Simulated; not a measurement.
# V2Cl4, r2SCAN: a self-consistent calculation at fixed positions

Program: an electronic-structure code (development build), plane waves with its own PAW datasets. The cell is a known structure type with other elements put in, at an estimated volume. It was generated, and needn't be a real material.

## Input

Lengths are in Å, energies in eV and positions fractional. Keys for the starting density, mixing and convergence are left out.

```yaml
crystal:
  lattice:
    - [5.80351862, 0.0, 0.0]
    - [0.0, 5.80351862, 0.0]
    - [0.0, 0.0, 3.8149527]
  atoms:
    - { symbol: V, position: [0.0, 0.0, 0.0], spin: 3.0 }
    - { symbol: V, position: [0.5, 0.5, 0.5], spin: 3.0 }
    - { symbol: Cl, position: [0.304, 0.304, 0.0] }
    - { symbol: Cl, position: [0.696, 0.696, 0.0] }
    - { symbol: Cl, position: [0.804, 0.196, 0.5] }
    - { symbol: Cl, position: [0.196, 0.804, 0.5] }
kpoints:
  mp_grid: { grid: [3, 3, 5], shift: [0.0, 0.0, 0.5] }
magnetization:
  spin_polarized: true
scf:
  occupations: { method: gaussian, width: 0.0101 }
hamiltonian:
  pseudopotentials: { kind: paw }
  xc: r2scan
basis:
  ecutwfc: 500
```

## Result

- Free energy: -10178.1996 eV per cell, -1696.3666 eV per atom (its zero depends on the PAW datasets)
- Energy extrapolated to zero smearing: -10178.1996 eV per cell
- Valence electrons: 54
- k-points at the start of the run: 9
- Spin: collinear
- Total spin moment of the cell: about 6.0 μB

Electrons near each atom are the smooth valence density's integral over a sphere (radii in Å: V 1.40, Cl 1.28). The spheres may overlap, only waves up to 11 Å⁻¹ are summed, and the values aren't ionic charges. The spin moments are the program's own, from other spheres that don't overlap.

| Atom | Electrons | Spin moment, μB |
|---|---|---|
| V 1 | 11.91 | 2.50 |
| V 2 | 11.91 | 2.50 |
| Cl 3 | 6.31 | 0.01 |
| Cl 4 | 6.31 | 0.01 |
| Cl 5 | 6.31 | 0.01 |
| Cl 6 | 6.31 | 0.01 |

Long-wave Fourier components of the smooth valence density, as the integral over the cell of the density times exp(-iG·r), in electrons:

| h k l | d, Å | Re | Im |
|---|---|---|---|
| 1 1 0 | 4.104 | 21.8 | 0.00 |
| 1 -1 0 | 4.104 | 21.8 | 0.00 |
| 0 1 1 | 3.188 | 12.3 | 0.00 |
| 0 1 -1 | 3.188 | 12.3 | 0.00 |
| 1 0 1 | 3.188 | 12.3 | 0.00 |
| 1 0 -1 | 3.188 | 12.3 | 0.00 |
| 0 2 0 | 2.902 | 6.03 | 0.00 |
| 2 0 0 | 2.902 | 6.03 | 0.00 |
| 1 1 1 | 2.794 | -11.2 | 0.00 |
| 1 1 -1 | 2.794 | -11.2 | 0.00 |
| 1 -1 1 | 2.794 | 11.2 | 0.00 |
| 1 -1 -1 | 2.794 | 11.2 | 0.00 |
| 1 2 0 | 2.595 | 6.57 | 0.00 |
| 1 -2 0 | 2.595 | -6.57 | 0.00 |

This state isn't known to be the ground state.
